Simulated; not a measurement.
# B2Mo, PBE with spin-orbit coupling: a self-consistent calculation at fixed positions

Program: an electronic-structure code (development build), plane waves with its own PAW datasets. The cell is strained, with displaced atoms. It was generated, and needn't be a real material.

## Input

Lengths are in Å, energies in eV and positions fractional. Keys for the starting density, mixing and convergence are left out.

```yaml
crystal:
  lattice:
    - [3.031958, 0.01408, -0.053097]
    - [-1.503785, 2.685668, -0.049864]
    - [-0.056064, -0.093164, 3.217546]
  atoms:
    - { symbol: B, position: [0.316205, 0.633254, 0.467046] }
    - { symbol: B, position: [0.731056, 0.36163, 0.510615] }
    - { symbol: Mo, position: [0.045529, 0.994884, 0.026521], spin: 2, spin_axis: [-0.01741, -0.02894, 0.99943] }
kpoints:
  mp_grid: { grid: [7, 7, 6], shift: [0.5, 0.5, 0.0] }
magnetization:
  noncollinear: true
  spin_orbit: true
scf:
  occupations: { method: gaussian, width: 0.2932 }
hamiltonian:
  pseudopotentials: { kind: paw_fr }
  xc: pbe
basis:
  ecutwfc: 420
```

## Result

- Free energy: -5269.2782 eV per cell, -1756.4261 eV per atom (its zero depends on the PAW datasets)
- Energy extrapolated to zero smearing: -5269.2487 eV per cell
- Valence electrons: 20
- k-points at the start of the run: 294
- Spin: spinor wavefunctions, with every site's spin moment under 0.01 μB

Electrons near each atom are the smooth valence density's integral over a sphere (radii in Å: B 1.15, Mo 1.40). The spheres may overlap, only waves up to 11 Å⁻¹ are summed, and the values aren't ionic charges.

| Atom | Electrons |
|---|---|
| B 1 | 3.59 |
| B 2 | 3.53 |
| Mo 3 | 13.12 |

Long-wave Fourier components of the smooth valence density, as the integral over the cell of the density times exp(-iG·r), in electrons:

| h k l | d, Å | Re | Im |
|---|---|---|---|
| 0 0 1 | 3.212 | 5.10 | -1.64 |
| 0 1 0 | 2.689 | 5.21 | 0.20 |
| 1 0 0 | 2.649 | 5.86 | -1.83 |
| 1 -1 0 | 2.632 | 5.03 | -1.88 |
| 0 1 -1 | 2.123 | 5.54 | 0.92 |
| 1 0 -1 | 2.105 | 5.17 | -0.65 |
| 1 -1 -1 | 2.038 | 4.94 | -0.80 |
| 1 -1 1 | 2.034 | 4.74 | -2.15 |
| 0 1 1 | 2.006 | 5.17 | -0.51 |
| 1 0 1 | 1.988 | 3.85 | -1.85 |
| 0 0 2 | 1.606 | 2.80 | -0.77 |
| 1 1 0 | 1.548 | 2.41 | -0.60 |
| 1 -2 0 | 1.538 | 2.41 | -0.84 |
| 2 -1 0 | 1.515 | 1.87 | -1.25 |

This state isn't known to be the ground state.
